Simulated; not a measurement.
# GdSc, a composed functional: a self-consistent calculation at fixed positions

Program: an electronic-structure code (development build), plane waves with its own PAW datasets. The cell is a known structure type with other elements put in, at an estimated volume. It was generated, and needn't be a real material.

## Input

Lengths are in Å, energies in eV and positions fractional. Keys for the starting density, mixing and convergence are left out.

```yaml
crystal:
  lattice:
    - [0.0, 2.94158601, 2.94158601]
    - [2.94158601, 0.0, 2.94158601]
    - [2.94158601, 2.94158601, 0.0]
  atoms:
    - { symbol: Gd, position: [0.0, 0.0, 0.0], spin: 7.0 }
    - { symbol: Sc, position: [0.5, 0.5, 0.5] }
kpoints:
  mp_grid: { grid: [3, 3, 3], shift: [0, 0, 0] }
magnetization:
  spin_polarized: true
scf:
  occupations: { method: fermi_dirac }
hamiltonian:
  pseudopotentials: { kind: paw }
  xc: { exchange: pbe, correlation: pbe, exx: { coeff: 0.185 } }
basis:
  ecutwfc: 420
```

## Result

The hybrid ran on the mesh above. Its free energy and density were then corrected to a 5×5×5 mesh, by adding the change that a PBE run showed between the two meshes.

- Free energy: -11467.2760 eV per cell, -5733.6380 eV per atom (its zero depends on the PAW datasets)
- Valence electrons: 29
- k-points at the start of the run: 4
- Spin: collinear
- Total spin moment of the cell: about 8.6 μB

Electrons near each atom are the smooth valence density's integral over a sphere (radii in Å: Gd 1.40, Sc 1.40). The spheres may overlap, only waves up to 11 Å⁻¹ are summed, and the values aren't ionic charges. The spin moments are the program's own, from other spheres that don't overlap.

| Atom | Electrons | Spin moment, μB |
|---|---|---|
| Gd 1 | 15.92 | 7.47 |
| Sc 2 | 9.67 | 0.65 |

Long-wave Fourier components of the smooth valence density, as its integral over the cell times exp(-iG·r), in electrons:

| h k l | d, Å | Re | Im |
|---|---|---|---|
| 0 0 1 | 3.397 | 4.52 | 0.00 |
| 0 1 0 | 3.397 | 4.52 | 0.00 |
| 1 0 0 | 3.397 | 4.52 | 0.00 |
| 1 1 1 | 3.397 | 4.52 | 0.00 |
| 0 1 1 | 2.942 | 16.2 | 0.00 |
| 1 0 1 | 2.942 | 16.2 | 0.00 |
| 1 1 0 | 2.942 | 16.2 | 0.00 |
| 0 1 -1 | 2.080 | 11.3 | 0.00 |
| 1 0 -1 | 2.080 | 11.3 | 0.00 |
| 1 1 2 | 2.080 | 11.3 | 0.00 |
| 1 2 1 | 2.080 | 11.3 | 0.00 |
| 1 -1 0 | 2.080 | 11.3 | 0.00 |
| 2 1 1 | 2.080 | 11.3 | 0.00 |
| 0 1 2 | 1.774 | 1.84 | 0.00 |

This state isn't known to be the ground state.
